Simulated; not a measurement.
# H4PtNa2Ce3Pd3Mg3, PBE: a self-consistent calculation at fixed positions

Program: an electronic-structure code (development build), plane waves with its own PAW datasets. The cell is a stack of two films. It was generated, and needn't be a real material.

## Input

Lengths are in Å, energies in eV and positions fractional. Keys for the starting density, mixing and convergence are left out.

```yaml
crystal:
  lattice:
    - [4.660683, 0.024564, -0.012669]
    - [-0.889375, 8.356667, 0.063863]
    - [-0.025655, 0.070656, 9.562224]
  atoms:
    - { symbol: H, position: [0.22119, 0.032579, 0.144791] }
    - { symbol: H, position: [0.902668, 0.838597, 0.029815] }
    - { symbol: H, position: [0.887962, 0.338564, 0.077435] }
    - { symbol: H, position: [0.161671, 0.532297, 0.187071] }
    - { symbol: Pt, position: [0.891028, 0.417244, 0.24058] }
    - { symbol: Na, position: [0.374924, 0.307677, 0.03983] }
    - { symbol: Na, position: [0.726026, 0.040935, 0.181866] }
    - { symbol: Ce, position: [0.917417, 0.65476, 0.807752] }
    - { symbol: Ce, position: [0.91184, 0.280567, 0.572303] }
    - { symbol: Ce, position: [0.913967, 0.164458, 0.925904] }
    - { symbol: Pd, position: [0.908404, 0.874952, 0.558269] }
    - { symbol: Mg, position: [0.399905, 0.995646, 0.422458] }
    - { symbol: Mg, position: [0.426377, 0.613093, 0.566096] }
    - { symbol: Mg, position: [0.39736, 0.998255, 0.702162] }
    - { symbol: Pd, position: [0.422516, 0.359573, 0.76893] }
    - { symbol: Pd, position: [0.411085, 0.349524, 0.372646] }
kpoints:
  mp_grid: { grid: [4, 2, 2], shift: [0.0, 0.0, 0.0] }
magnetization:
  spin_polarized: false
scf:
  occupations: { method: fermi_dirac }
  lower_state_search: "off"
hamiltonian:
  pseudopotentials: { kind: paw }
  xc: pbe
basis:
  ecutwfc: 420
```

## Result

- Free energy: -61974.2718 eV per cell, -3873.3920 eV per atom (its zero depends on the PAW datasets)
- Energy extrapolated to zero smearing: -61973.7516 eV per cell
- Valence electrons: 160
- k-points at the start of the run: 12
- Spin: not polarised

Electrons near each atom are the smooth valence density's integral over a sphere (radii in Å: H 0.66, Pt 1.40, Na 1.40, Ce 1.40, Pd 1.40, Mg 1.40). The spheres may overlap, only waves up to 11 Å⁻¹ are summed, and the values aren't ionic charges.

| Atom | Electrons |
|---|---|
| H 1 | 0.57 |
| H 2 | 0.57 |
| H 3 | 0.72 |
| H 4 | 0.68 |
| Pt 5 | 17.04 |
| Na 6 | 8.53 |
| Na 7 | 8.33 |
| Ce 8 | 9.21 |
| Ce 9 | 9.28 |
| Ce 10 | 9.39 |
| Pd 11 | 17.17 |
| Mg 12 | 8.88 |
| Mg 13 | 8.84 |
| Mg 14 | 8.93 |
| Pd 15 | 17.23 |
| Pd 16 | 17.21 |

Long-wave Fourier components of the smooth valence density, as its integral over the cell times exp(-iG·r), in electrons:

| h k l | d, Å | Re | Im |
|---|---|---|---|
| 0 0 1 | 9.561 | -26.5 | 9.58 |
| 0 1 0 | 8.361 | -8.95 | -37.4 |
| 0 1 1 | 6.340 | -20.5 | -7.08 |
| 0 1 -1 | 6.248 | 9.12 | -20.0 |
| 0 0 2 | 4.781 | -9.16 | -4.18 |
| 1 0 0 | 4.637 | -7.64 | 2.15 |
| 1 -1 0 | 4.240 | 15.3 | -9.59 |
| 0 2 0 | 4.180 | 6.19 | 38.5 |
| 1 0 -1 | 4.179 | -0.12 | 9.86 |
| 0 1 2 | 4.177 | 34.6 | -0.01 |
| 1 0 1 | 4.166 | 17.7 | 1.80 |
| 0 1 -2 | 4.124 | 5.40 | 24.4 |
| 1 1 0 | 3.893 | -3.28 | 24.5 |
| 1 -1 -1 | 3.892 | -12.9 | -15.5 |

This state isn't known to be the ground state.
